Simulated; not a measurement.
# H8Na2Ga2, PBE: a self-consistent calculation at fixed positions

Program: an electronic-structure code (development build), plane waves with its own PAW datasets. The cell is strained, with displaced atoms. It was generated, and needn't be a real material.

## Input

Lengths are in Å, energies in eV and positions fractional. Keys for the starting density, mixing and convergence are left out.

```yaml
crystal:
  lattice:
    - [3.315014, 2.969953, -0.085957]
    - [3.45258, -3.119586, 0.018262]
    - [0.067904, 0.113712, -6.994849]
  atoms:
    - { symbol: H, position: [0.175911, 0.191523, 0.74287] }
    - { symbol: H, position: [0.827397, 0.796227, 0.250963] }
    - { symbol: H, position: [0.199883, 0.17324, 0.246922] }
    - { symbol: H, position: [0.804155, 0.832609, 0.747641] }
    - { symbol: H, position: [0.692223, 0.314795, 0.570934] }
    - { symbol: H, position: [0.313174, 0.674544, 0.074657] }
    - { symbol: H, position: [0.310061, 0.697222, 0.432266] }
    - { symbol: H, position: [0.685394, 0.297352, 0.931346] }
    - { symbol: Na, position: [0.362083, 0.64345, 0.75065] }
    - { symbol: Na, position: [0.646148, 0.355849, 0.245468] }
    - { symbol: Ga, position: [0.833449, 0.163489, 0.754017] }
    - { symbol: Ga, position: [0.159684, 0.842109, 0.250637] }
kpoints:
  mp_grid: { grid: [4, 4, 3], shift: [0.5, 0.5, 0.0] }
magnetization:
  spin_polarized: false
scf:
  occupations: { method: fermi_dirac }
  lower_state_search: "off"
hamiltonian:
  pseudopotentials: { kind: paw }
  xc: pbe
basis:
  ecutwfc: 420
```

## Result

- Free energy: -10666.6989 eV per cell, -888.8916 eV per atom (its zero depends on the PAW datasets)
- Energy extrapolated to zero smearing: -10666.6989 eV per cell
- Valence electrons: 52
- k-points at the start of the run: 24
- Spin: not polarised

Electrons near each atom are the smooth valence density's integral over a sphere (radii in Å: H 0.66, Na 1.40, Ga 1.40). The spheres may overlap, only waves up to 11 Å⁻¹ are summed, and the values aren't ionic charges.

| Atom | Electrons |
|---|---|
| H 1 | 0.71 |
| H 2 | 0.72 |
| H 3 | 0.70 |
| H 4 | 0.70 |
| H 5 | 0.70 |
| H 6 | 0.71 |
| H 7 | 0.70 |
| H 8 | 0.74 |
| Na 9 | 8.26 |
| Na 10 | 8.26 |
| Ga 11 | 12.78 |
| Ga 12 | 12.73 |

Long-wave Fourier components of the smooth valence density, as the integral over the cell of the density times exp(-iG·r), in electrons:

| h k l | d, Å | Re | Im |
|---|---|---|---|
| 0 0 1 | 6.991 | 0.45 | -0.01 |
| 0 1 0 | 4.627 | 2.27 | -0.24 |
| 1 0 0 | 4.424 | 1.72 | 0.46 |
| 0 1 -1 | 3.879 | -7.50 | -0.29 |
| 0 1 1 | 3.838 | 7.33 | -0.68 |
| 1 0 1 | 3.805 | -7.69 | -0.24 |
| 1 0 -1 | 3.675 | 7.33 | 1.05 |
| 0 0 2 | 3.495 | -34.7 | 0.04 |
| 1 1 0 | 3.381 | 34.1 | -0.17 |
| 1 1 1 | 3.069 | 0.28 | 0.23 |
| 1 -1 0 | 3.041 | -10.3 | -0.24 |
| 1 1 -1 | 3.019 | 0.57 | 0.14 |
| 1 -1 1 | 2.824 | -28.0 | -0.10 |
| 0 1 -2 | 2.805 | -3.03 | -0.45 |

This state isn't known to be the ground state.
